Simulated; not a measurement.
# B4Ir4Ca2, BLYP: a self-consistent calculation at fixed positions

Program: an electronic-structure code (development build), plane waves with its own PAW datasets. The cell is strained, with displaced atoms. It was generated, and needn't be a real material.

## Input

Lengths are in Å, energies in eV and positions fractional. Keys for the starting density, mixing and convergence are left out.

```yaml
crystal:
  lattice:
    - [-0.001532, 4.524091, 2.881285]
    - [0.00113, -4.549083, 2.920649]
    - [5.113909, 0.010953, -2.901334]
  atoms:
    - { symbol: B, position: [0.321918, 0.691657, 0.020386] }
    - { symbol: B, position: [0.691485, 0.298626, 0.988618] }
    - { symbol: B, position: [0.430759, 0.55868, 0.512166] }
    - { symbol: B, position: [0.09135, 0.947427, 0.512031] }
    - { symbol: Ir, position: [0.367046, 0.379428, 0.761063] }
    - { symbol: Ir, position: [0.60338, 0.611699, 0.230313] }
    - { symbol: Ir, position: [0.38258, 0.877334, 0.784001] }
    - { symbol: Ir, position: [0.137974, 0.632179, 0.262379] }
    - { symbol: Ca, position: [0.009508, 0.996502, 8.2e-05] }
    - { symbol: Ca, position: [0.756492, 0.277682, 0.494073] }
kpoints:
  mp_grid: { grid: [4, 4, 4], shift: [0.5, 0.5, 0.5] }
magnetization:
  spin_polarized: false
scf:
  occupations: { method: fermi_dirac, width: 0.1308 }
  lower_state_search: "off"
hamiltonian:
  pseudopotentials: { kind: paw }
  xc: blyp
basis:
  ecutwfc: 420
```

## Result

- Free energy: -52118.0923 eV per cell, -5211.8092 eV per atom (its zero depends on the PAW datasets)
- Energy extrapolated to zero smearing: -52118.0218 eV per cell
- Valence electrons: 100
- k-points at the start of the run: 32
- Spin: not polarised

Electrons near each atom are the smooth valence density's integral over a sphere (radii in Å: B 1.15, Ir 1.40, Ca 1.40). The spheres may overlap, only waves up to 11 Å⁻¹ are summed, and the values aren't ionic charges.

| Atom | Electrons |
|---|---|
| B 1 | 3.89 |
| B 2 | 3.42 |
| B 3 | 3.36 |
| B 4 | 3.31 |
| Ir 5 | 16.85 |
| Ir 6 | 16.70 |
| Ir 7 | 16.78 |
| Ir 8 | 16.71 |
| Ca 9 | 8.63 |
| Ca 10 | 8.60 |

Long-wave Fourier components of the smooth valence density, as the integral over the cell of the density times exp(-iG·r), in electrons:

| h k l | d, Å | Re | Im |
|---|---|---|---|
| 0 0 1 | 5.114 | 4.59 | -0.32 |
| 1 -1 0 | 4.537 | -0.32 | 1.15 |
| 0 1 0 | 4.425 | -14.3 | 12.6 |
| 0 1 -1 | 4.424 | -10.2 | -11.1 |
| 1 0 -1 | 4.397 | -15.4 | 9.84 |
| 1 0 0 | 4.395 | -14.7 | -15.7 |
| 1 -1 -1 | 3.395 | 8.19 | 0.05 |
| 1 -1 1 | 3.393 | 8.12 | 1.50 |
| 1 1 -1 | 2.901 | 0.28 | 2.08 |
| 0 1 1 | 2.800 | 18.8 | 18.8 |
| 0 1 -2 | 2.800 | 17.7 | -19.1 |
| 1 0 -2 | 2.793 | 13.1 | 18.7 |
| 1 0 1 | 2.792 | 12.4 | -16.5 |
| 1 -2 0 | 2.603 | -4.54 | 4.33 |

This state isn't known to be the ground state.
